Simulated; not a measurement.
# Ge2TiY2, r2SCAN: a self-consistent calculation at fixed positions

Program: an electronic-structure code (development build), plane waves with its own PAW datasets. The cell is a crystal's, with a point defect. It was generated, and needn't be a real material.

## Input

Lengths are in Å, energies in eV and positions fractional. Keys for the starting density, mixing and convergence are left out.

```yaml
crystal:
  lattice:
    - [0.01604, 4.031959, 0.016243]
    - [3.977203, 0.01604, -0.000638]
    - [1.997824, 1.993396, -7.611376]
  atoms:
    - { symbol: Ge, position: [0.134756, 0.13105, 0.730156] }
    - { symbol: Ge, position: [0.858239, 0.849549, 0.250051] }
    - { symbol: Ti, position: [0.511206, 0.020014, 0.004518] }
    - { symbol: "Y", position: [0.338958, 0.321096, 0.333436] }
    - { symbol: "Y", position: [0.664695, 0.655448, 0.670313] }
kpoints:
  mp_grid: { grid: [5, 5, 3], shift: [0.5, 0.0, 0.5] }
magnetization:
  spin_polarized: false
scf:
  occupations: { method: fermi_dirac }
  lower_state_search: "off"
hamiltonian:
  pseudopotentials: { kind: paw }
  xc: r2scan
basis:
  ecutwfc: 500
```

## Result

- Free energy: -18831.9708 eV per cell, -3766.3942 eV per atom (its zero depends on the PAW datasets)
- Energy extrapolated to zero smearing: -18831.8886 eV per cell
- Valence electrons: 62
- k-points at the start of the run: 38
- Spin: not polarised

Electrons near each atom are the smooth valence density's integral over a sphere (radii in Å: Ge 1.40, Ti 1.40, Y 1.40). The spheres may overlap, only waves up to 11 Å⁻¹ are summed, and the values aren't ionic charges.

| Atom | Electrons |
|---|---|
| Ge 1 | 13.09 |
| Ge 2 | 13.11 |
| Ti 3 | 10.58 |
| Y 4 | 8.87 |
| Y 5 | 8.85 |

Long-wave Fourier components of the smooth valence density, as its integral over the cell times exp(-iG·r), in electrons:

| h k l | d, Å | Re | Im |
|---|---|---|---|
| 0 0 1 | 7.619 | -0.07 | -0.30 |
| 1 0 0 | 3.905 | -1.25 | 1.03 |
| 1 0 1 | 3.890 | 0.88 | 2.39 |
| 0 1 1 | 3.849 | 17.7 | 0.28 |
| 0 1 0 | 3.848 | 15.8 | -0.69 |
| 0 0 2 | 3.809 | -20.2 | -3.08 |
| 1 0 -1 | 3.170 | -12.6 | 0.97 |
| 1 0 2 | 3.146 | -11.0 | -1.58 |
| 0 1 2 | 3.132 | 3.94 | -3.48 |
| 0 1 -1 | 3.131 | 2.04 | 0.27 |
| 1 1 1 | 2.843 | 21.4 | 4.74 |
| 1 -1 0 | 2.820 | 21.4 | -1.90 |
| 1 1 0 | 2.668 | -14.1 | 0.74 |
| 1 1 2 | 2.659 | -9.87 | 1.65 |

This state isn't known to be the ground state.
